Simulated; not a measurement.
# La2Au2Ge2, a composed functional: a self-consistent calculation at fixed positions

Program: an electronic-structure code (development build), plane waves with its own PAW datasets. The cell is a slab in vacuum. It was generated, and needn't be a real material.

## Input

Lengths are in Å, energies in eV and positions fractional. Keys for the starting density, mixing and convergence are left out.

```yaml
crystal:
  lattice:
    - [4.606138, 0.0, 0.0]
    - [-2.085727, -4.036941, 0.0]
    - [0.0, 0.0, 23.16025456]
  atoms:
    - { symbol: La, position: [0.923743, 0.043811, 0.63299194] }
    - { symbol: La, position: [0.953903, 0.004222, 0.45491116] }
    - { symbol: Au, position: [0.677983, 0.353687, 0.36700806] }
    - { symbol: Au, position: [0.360444, 0.685058, 0.54370902] }
    - { symbol: Ge, position: [0.613834, 0.350302, 0.54848805] }
    - { symbol: Ge, position: [0.298893, 0.650763, 0.37586314] }
kpoints:
  mp_grid: { grid: [5, 5, 1], shift: [0.0, 0.5, 0.0] }
magnetization:
  spin_polarized: false
scf:
  occupations: { method: fermi_dirac }
  lower_state_search: "off"
hamiltonian:
  pseudopotentials: { kind: paw }
  xc: { exchange: { pbe: 0.12, b88: 0.88 }, correlation: pbe }
efield:
  axis: 3
  dipole_correction: true
basis:
  ecutwfc: 420
```

## Result

- Free energy: -47524.0241 eV per cell, -7920.6707 eV per atom (its zero depends on the PAW datasets)
- Energy extrapolated to zero smearing: -47523.9297 eV per cell
- Valence electrons: 88
- k-points at the start of the run: 13
- Spin: not polarised

Electrons near each atom are the smooth valence density's integral over a sphere (radii in Å: La 1.40, Au 1.40, Ge 1.40). The spheres may overlap, only waves up to 11 Å⁻¹ are summed, and the values aren't ionic charges.

| Atom | Electrons |
|---|---|
| La 1 | 8.12 |
| La 2 | 8.14 |
| Au 3 | 17.81 |
| Au 4 | 17.98 |
| Ge 5 | 13.09 |
| Ge 6 | 12.81 |

Long-wave Fourier components of the smooth valence density, as its integral over the cell times exp(-iG·r), in electrons:

| h k l | d, Å | Re | Im |
|---|---|---|---|
| 0 0 1 | 23.160 | -71.5 | -9.53 |
| 0 0 2 | 11.580 | 32.7 | 9.85 |
| 0 0 3 | 7.720 | 4.55 | 2.11 |
| 0 0 4 | 5.790 | -21.3 | -20.7 |
| 0 0 5 | 4.632 | 15.5 | 35.4 |
| 1 0 0 | 4.092 | -16.5 | 3.09 |
| 0 1 0 | 4.037 | -16.0 | 0.04 |
| 1 0 1 | 4.030 | 16.0 | 3.18 |
| 1 0 -1 | 4.030 | 13.2 | -5.12 |
| 0 1 1 | 3.977 | 11.0 | 8.22 |
| 0 1 -1 | 3.977 | 14.6 | -11.5 |
| 1 -1 0 | 3.907 | -10.7 | 3.48 |
| 0 0 6 | 3.860 | 0.60 | -37.6 |
| 1 0 2 | 3.858 | -11.7 | -5.47 |

This state isn't known to be the ground state.
